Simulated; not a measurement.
# AgB2I, PBE: a self-consistent calculation at fixed positions

Program: an electronic-structure code (development build), plane waves with its own PAW datasets. The cell is a known structure type with other elements put in, then strained and with its atoms displaced. It was generated, and needn't be a real material.

## Input

Lengths are in Å, energies in eV and positions fractional. Keys for the starting density, mixing and convergence are left out.

```yaml
crystal:
  lattice:
    - [-0.056883, 3.144538, 3.197741]
    - [3.106139, 0.007648, 3.13321]
    - [3.169774, 3.143642, -0.055987]
  atoms:
    - { symbol: Ag, position: [0.009264, 0.984994, 0.995966] }
    - { symbol: B, position: [0.253497, 0.254131, 0.236625] }
    - { symbol: B, position: [0.753544, 0.762546, 0.753465] }
    - { symbol: I, position: [0.496316, 0.491849, 0.511347] }
kpoints:
  mp_grid: { grid: [5, 5, 5], shift: [0.0, 0.0, 0.0] }
magnetization:
  spin_polarized: false
scf:
  occupations: { method: cold, width: 0.0155 }
  lower_state_search: "off"
hamiltonian:
  pseudopotentials: { kind: paw }
  xc: pbe
basis:
  ecutwfc: 420
```

## Result

- Free energy: -15407.1391 eV per cell, -3851.7848 eV per atom (its zero depends on the PAW datasets)
- Energy extrapolated to zero smearing: -15407.1390 eV per cell
- Valence electrons: 42
- k-points at the start of the run: 63
- Spin: not polarised

Electrons near each atom are the smooth valence density's integral over a sphere (radii in Å: Ag 1.40, B 1.15, I 1.40). The spheres may overlap, only waves up to 11 Å⁻¹ are summed, and the values aren't ionic charges.

| Atom | Electrons |
|---|---|
| Ag 1 | 18.02 |
| B 2 | 2.23 |
| B 3 | 2.24 |
| I 4 | 14.98 |

Long-wave Fourier components of the smooth valence density, as its integral over the cell times exp(-iG·r), in electrons:

| h k l | d, Å | Re | Im |
|---|---|---|---|
| 1 0 0 | 3.702 | 2.64 | -1.10 |
| 0 0 1 | 3.701 | 2.86 | 1.20 |
| 1 1 1 | 3.616 | 2.37 | 0.85 |
| 0 1 0 | 3.604 | 2.70 | 0.75 |
| 1 1 0 | 3.192 | 20.9 | 1.46 |
| 0 1 1 | 3.165 | 20.7 | 1.41 |
| 1 0 1 | 3.140 | 20.7 | -0.95 |
| 1 0 -1 | 2.291 | 18.8 | -0.17 |
| 2 1 1 | 2.242 | 18.3 | 0.15 |
| 0 1 -1 | 2.235 | 18.2 | 1.49 |
| 1 1 2 | 2.232 | 18.1 | 0.31 |
| 1 -1 0 | 2.227 | 18.0 | -1.64 |
| 1 2 1 | 2.206 | 17.8 | 1.77 |
| 2 1 0 | 1.942 | 1.81 | -0.78 |

This state isn't known to be the ground state.
